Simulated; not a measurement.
# Ag8SnLi6, PBE: a self-consistent calculation at fixed positions

Program: an electronic-structure code (development build), plane waves with its own PAW datasets. The system is an isolated atom, molecule or cluster in a periodic box.

## Input

Lengths are in Å, energies in eV and positions fractional. Keys for the starting density, mixing and convergence are left out.

```yaml
crystal:
  lattice:
    - [15.301551, 0.0, 0.0]
    - [0.0, 15.301551, 0.0]
    - [0.0, 0.0, 15.301551]
  atoms:
    - { symbol: Ag, position: [0.601674512, 0.398325488, 0.398325488] }
    - { symbol: Ag, position: [0.398325488, 0.601674512, 0.398325488] }
    - { symbol: Ag, position: [0.398325488, 0.398325488, 0.601674512] }
    - { symbol: Ag, position: [0.398325488, 0.398325488, 0.398325488] }
    - { symbol: Ag, position: [0.601674512, 0.601674512, 0.601674512] }
    - { symbol: Sn, position: [0.5, 0.5, 0.5] }
    - { symbol: Ag, position: [0.601674512, 0.601674512, 0.398325488] }
    - { symbol: Li, position: [0.5, 0.5, 0.296650975] }
    - { symbol: Ag, position: [0.601674512, 0.398325488, 0.601674512] }
    - { symbol: Li, position: [0.5, 0.296650975, 0.5] }
    - { symbol: Li, position: [0.703349025, 0.5, 0.5] }
    - { symbol: Ag, position: [0.398325488, 0.601674512, 0.601674512] }
    - { symbol: Li, position: [0.296650975, 0.5, 0.5] }
    - { symbol: Li, position: [0.5, 0.703349025, 0.5] }
    - { symbol: Li, position: [0.5, 0.5, 0.703349025] }
kpoints:
  mp_grid: { grid: [1, 1, 1], shift: [0.0, 0.0, 0.0] }
magnetization:
  spin_polarized: false
scf:
  occupations: { method: methfessel_paxton, width: 0.0103 }
  lower_state_search: "off"
hamiltonian:
  pseudopotentials: { kind: paw }
  xc: pbe
basis:
  ecutwfc: 420
```

## Result

- Free energy: -67968.6116 eV per cell, -4531.2408 eV per atom (its zero depends on the PAW datasets)
- Energy extrapolated to zero smearing: -67968.6102 eV per cell
- Valence electrons: 184
- k-points at the start of the run: 1
- Spin: not polarised

Electrons near each atom are the smooth valence density's integral over a sphere (radii in Å: Ag 1.40, Sn 1.40, Li 1.40). The spheres may overlap, only waves up to 11 Å⁻¹ are summed, and the values aren't ionic charges.

| Atom | Electrons |
|---|---|
| Ag 1 | 18.03 |
| Ag 2 | 18.03 |
| Ag 3 | 18.03 |
| Ag 4 | 18.03 |
| Ag 5 | 18.03 |
| Sn 6 | 12.46 |
| Ag 7 | 18.03 |
| Li 8 | 2.57 |
| Ag 9 | 18.03 |
| Li 10 | 2.57 |
| Li 11 | 2.57 |
| Ag 12 | 18.03 |
| Li 13 | 2.57 |
| Li 14 | 2.57 |
| Li 15 | 2.57 |

Long-wave Fourier components of the smooth valence density, as its integral over the cell times exp(-iG·r), in electrons:

| h k l | d, Å | Re | Im |
|---|---|---|---|
| 0 0 1 | 15.302 | -147 | 0.00 |
| 0 1 0 | 15.302 | -147 | 0.00 |
| 1 0 0 | 15.302 | -147 | 0.00 |
| 0 1 1 | 10.820 | 117 | 0.00 |
| 0 1 -1 | 10.820 | 117 | 0.00 |
| 1 0 1 | 10.820 | 117 | 0.00 |
| 1 0 -1 | 10.820 | 117 | 0.00 |
| 1 1 0 | 10.820 | 117 | 0.00 |
| 1 -1 0 | 10.820 | 117 | 0.00 |
| 1 1 1 | 8.834 | -92.6 | 0.00 |
| 1 1 -1 | 8.834 | -92.6 | 0.00 |
| 1 -1 1 | 8.834 | -92.6 | 0.00 |
| 1 -1 -1 | 8.834 | -92.6 | 0.00 |
| 0 0 2 | 7.651 | 59.5 | 0.00 |

This state isn't known to be the ground state.
